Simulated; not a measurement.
# Mn2In2Ni4Ca2I4, PBE: a self-consistent calculation at fixed positions

Program: an electronic-structure code (development build), plane waves with its own PAW datasets. The cell is a stack of two films. It was generated, and needn't be a real material.

## Input

Lengths are in Å, energies in eV and positions fractional. Keys for the starting density, mixing and convergence are left out.

```yaml
crystal:
  lattice:
    - [4.415643, 0.007111, -0.009572]
    - [-1.068676, 7.103948, 0.000313]
    - [-0.02674, -0.003531, 12.337722]
  atoms:
    - { symbol: Mn, position: [0.302709, 0.984812, 0.014957] }
    - { symbol: Mn, position: [0.036823, 0.466533, 0.169376] }
    - { symbol: In, position: [0.629829, 0.729587, 0.097537] }
    - { symbol: In, position: [0.394897, 0.151573, 0.262688] }
    - { symbol: Ni, position: [0.851666, 0.052703, 0.118476] }
    - { symbol: Ni, position: [0.528979, 0.551973, 0.270851] }
    - { symbol: Ni, position: [0.49202, 0.32653, 0.042046] }
    - { symbol: Ni, position: [0.211361, 0.784786, 0.191876] }
    - { symbol: Ca, position: [0.955938, 0.162314, 0.48443] }
    - { symbol: Ca, position: [0.493489, 0.18595, 0.799077] }
    - { symbol: I, position: [0.491841, 0.396954, 0.597918] }
    - { symbol: I, position: [0.990239, 0.481871, 0.910085] }
    - { symbol: I, position: [0.476952, 0.899529, 0.368009] }
    - { symbol: I, position: [0.898629, 0.910362, 0.689072] }
kpoints:
  mp_grid: { grid: [4, 3, 2], shift: [0.5, 0.5, 0.0] }
magnetization:
  spin_polarized: false
scf:
  occupations: { method: fermi_dirac }
  lower_state_search: "off"
hamiltonian:
  pseudopotentials: { kind: paw }
  xc: pbe
basis:
  ecutwfc: 420
```

## Result

- Free energy: -76033.3581 eV per cell, -5430.9541 eV per atom (its zero depends on the PAW datasets)
- Energy extrapolated to zero smearing: -76032.9412 eV per cell
- Valence electrons: 216
- k-points at the start of the run: 12
- Spin: not polarised

Electrons near each atom are the smooth valence density's integral over a sphere (radii in Å: Mn 1.40, In 1.40, Ni 1.38, Ca 1.40, I 1.40). The spheres may overlap, only waves up to 11 Å⁻¹ are summed, and the values aren't ionic charges.

| Atom | Electrons |
|---|---|
| Mn 1 | 14.21 |
| Mn 2 | 14.16 |
| In 3 | 11.77 |
| In 4 | 11.72 |
| Ni 5 | 17.45 |
| Ni 6 | 17.42 |
| Ni 7 | 17.28 |
| Ni 8 | 17.89 |
| Ca 9 | 8.40 |
| Ca 10 | 8.42 |
| I 11 | 15.18 |
| I 12 | 15.04 |
| I 13 | 15.37 |
| I 14 | 15.13 |

Long-wave Fourier components of the smooth valence density, as its integral over the cell times exp(-iG·r), in electrons:

| h k l | d, Å | Re | Im |
|---|---|---|---|
| 0 0 1 | 12.338 | 41.7 | -54.9 |
| 0 1 0 | 7.106 | 6.99 | -7.16 |
| 0 0 2 | 6.169 | -13.3 | -44.7 |
| 0 1 -1 | 6.159 | -25.4 | -1.02 |
| 0 1 1 | 6.156 | 13.8 | -2.49 |
| 0 1 -2 | 4.660 | 1.22 | -20.9 |
| 0 1 2 | 4.657 | 4.40 | -28.8 |
| 1 0 0 | 4.367 | -26.9 | -6.33 |
| 1 0 -1 | 4.123 | 25.4 | -27.6 |
| 0 0 3 | 4.112 | 4.02 | 1.22 |
| 1 0 1 | 4.112 | -7.25 | 14.9 |
| 1 -1 0 | 3.992 | 4.68 | -12.3 |
| 1 -1 -1 | 3.802 | -31.3 | -27.8 |
| 1 -1 1 | 3.794 | -5.20 | -0.15 |

This state isn't known to be the ground state.
